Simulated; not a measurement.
# Se2Li2K2, CAM-B3LYP: a self-consistent calculation at fixed positions

Program: an electronic-structure code (development build), plane waves with its own PAW datasets. The cell is a known structure type with other elements put in, then strained and with its atoms displaced. It was generated, and needn't be a real material.

## Input

Lengths are in Å, energies in eV and positions fractional. Keys for the starting density, mixing and convergence are left out.

```yaml
crystal:
  lattice:
    - [4.590643, -0.003493, 0.004243]
    - [-0.003493, 4.598491, 0.002069]
    - [0.006766, 0.003299, 7.330177]
  atoms:
    - { symbol: Se, position: [0.246319, 0.251486, 0.20575] }
    - { symbol: Se, position: [0.74727, 0.748529, 0.799789] }
    - { symbol: Li, position: [0.740435, 0.242028, 0.999648] }
    - { symbol: Li, position: [0.246839, 0.754223, 5.8e-05] }
    - { symbol: K, position: [0.250734, 0.254838, 0.668394] }
    - { symbol: K, position: [0.758197, 0.752084, 0.328348] }
kpoints:
  mp_grid: { grid: [2, 2, 2], shift: [0, 0, 0] }
magnetization:
  spin_polarized: false
scf:
  occupations: { method: fermi_dirac }
hamiltonian:
  pseudopotentials: { kind: paw }
  xc: cam_b3lyp
basis:
  ecutwfc: 420
```

## Result

The hybrid ran on the mesh above. Its free energy and density were then corrected to a 4×4×3 mesh, by adding the change that a BLYP run showed between the two meshes.

- Free energy: -14470.2685 eV per cell, -2411.7114 eV per atom (its zero depends on the PAW datasets)
- Valence electrons: 56
- k-points at the start of the run: 8
- Spin: not polarised

Electrons near each atom are the smooth valence density's integral over a sphere (radii in Å: Se 1.40, Li 1.40, K 1.40). The spheres may overlap, only waves up to 11 Å⁻¹ are summed, and the values aren't ionic charges.

| Atom | Electrons |
|---|---|
| Se 1 | 15.07 |
| Se 2 | 15.07 |
| Li 3 | 2.60 |
| Li 4 | 2.60 |
| K 5 | 7.82 |
| K 6 | 7.82 |

Long-wave Fourier components of the smooth valence density, as the integral over the cell of the density times exp(-iG·r), in electrons:

| h k l | d, Å | Re | Im |
|---|---|---|---|
| 0 0 1 | 7.330 | 6.47 | -0.23 |
| 0 1 0 | 4.598 | -0.19 | 0.00 |
| 1 0 0 | 4.591 | 0.30 | -0.01 |
| 0 1 1 | 3.897 | -13.5 | 0.31 |
| 1 0 1 | 3.894 | -13.9 | -0.26 |
| 0 1 -1 | 3.894 | 13.8 | 0.77 |
| 1 0 -1 | 3.887 | 13.5 | 1.33 |
| 0 0 2 | 3.665 | -22.9 | 0.60 |
| 1 -1 0 | 3.251 | 30.1 | 0.29 |
| 1 1 0 | 3.246 | -30.1 | 0.27 |
| 1 -1 1 | 2.973 | -2.21 | -0.11 |
| 1 -1 -1 | 2.971 | -2.15 | 0.20 |
| 1 1 1 | 2.970 | 2.43 | -0.02 |
| 1 1 -1 | 2.966 | 1.91 | -0.34 |

This state isn't known to be the ground state.
